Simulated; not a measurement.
# Bi2Mg2Ba, PBE: a self-consistent calculation at fixed positions

Program: an electronic-structure code (development build), plane waves with its own PAW datasets. The cell matches entry 7221204 of the Crystallography Open Database, at 1.022 times its volume per atom.

## Input

Lengths are in Å, energies in eV and positions fractional. Keys for the starting density, mixing and convergence are left out.

```yaml
crystal:
  lattice:
    - [2.44759, 4.239347, 0.0]
    - [-2.44759, 4.239347, 0.0]
    - [0.0, 0.0, 8.279503]
  atoms:
    - { symbol: Bi, position: [0.3333, 0.3334, 0.2641] }
    - { symbol: Bi, position: [0.6667, 0.6666, 0.7359] }
    - { symbol: Mg, position: [0.3333, 0.3334, 0.6274] }
    - { symbol: Mg, position: [0.6667, 0.6666, 0.3726] }
    - { symbol: Ba, position: [0.0, 0.0, 0.0] }
kpoints:
  mp_grid: { grid: [4, 4, 2], shift: [0.0, 0.0, 0.0] }
magnetization:
  spin_polarized: false
scf:
  occupations: { method: fermi_dirac }
  lower_state_search: "off"
hamiltonian:
  pseudopotentials: { kind: paw }
  xc: pbe
basis:
  ecutwfc: 420
```

## Result

- Free energy: -34593.3402 eV per cell, -6918.6680 eV per atom (its zero depends on the PAW datasets)
- Energy extrapolated to zero smearing: -34593.3368 eV per cell
- Valence electrons: 60
- k-points at the start of the run: 14
- Spin: not polarised

Electrons near each atom are the smooth valence density's integral over a sphere (radii in Å: Bi 1.40, Mg 1.40, Ba 1.40). The spheres may overlap, only waves up to 11 Å⁻¹ are summed, and the values aren't ionic charges.

| Atom | Electrons |
|---|---|
| Bi 1 | 13.02 |
| Bi 2 | 13.02 |
| Mg 3 | 8.82 |
| Mg 4 | 8.82 |
| Ba 5 | 7.35 |

Long-wave Fourier components of the smooth valence density, as its integral over the cell times exp(-iG·r), in electrons:

| h k l | d, Å | Re | Im |
|---|---|---|---|
| 0 0 1 | 8.280 | -7.06 | 0.00 |
| 0 1 0 | 4.239 | -13.3 | 0.00 |
| 1 0 0 | 4.239 | -13.3 | 0.00 |
| 1 1 0 | 4.239 | -13.3 | 0.00 |
| 0 0 2 | 4.140 | -15.9 | 0.00 |
| 0 1 1 | 3.773 | 3.66 | 0.00 |
| 0 1 -1 | 3.773 | 18.5 | 0.00 |
| 1 0 1 | 3.773 | 3.65 | 0.00 |
| 1 0 -1 | 3.773 | 18.5 | 0.00 |
| 1 1 1 | 3.773 | 18.5 | 0.00 |
| 1 1 -1 | 3.773 | 3.65 | 0.00 |
| 0 1 2 | 2.962 | 1.46 | 0.00 |
| 0 1 -2 | 2.962 | 21.0 | 0.00 |
| 1 0 2 | 2.962 | 1.44 | 0.00 |

This state isn't known to be the ground state.
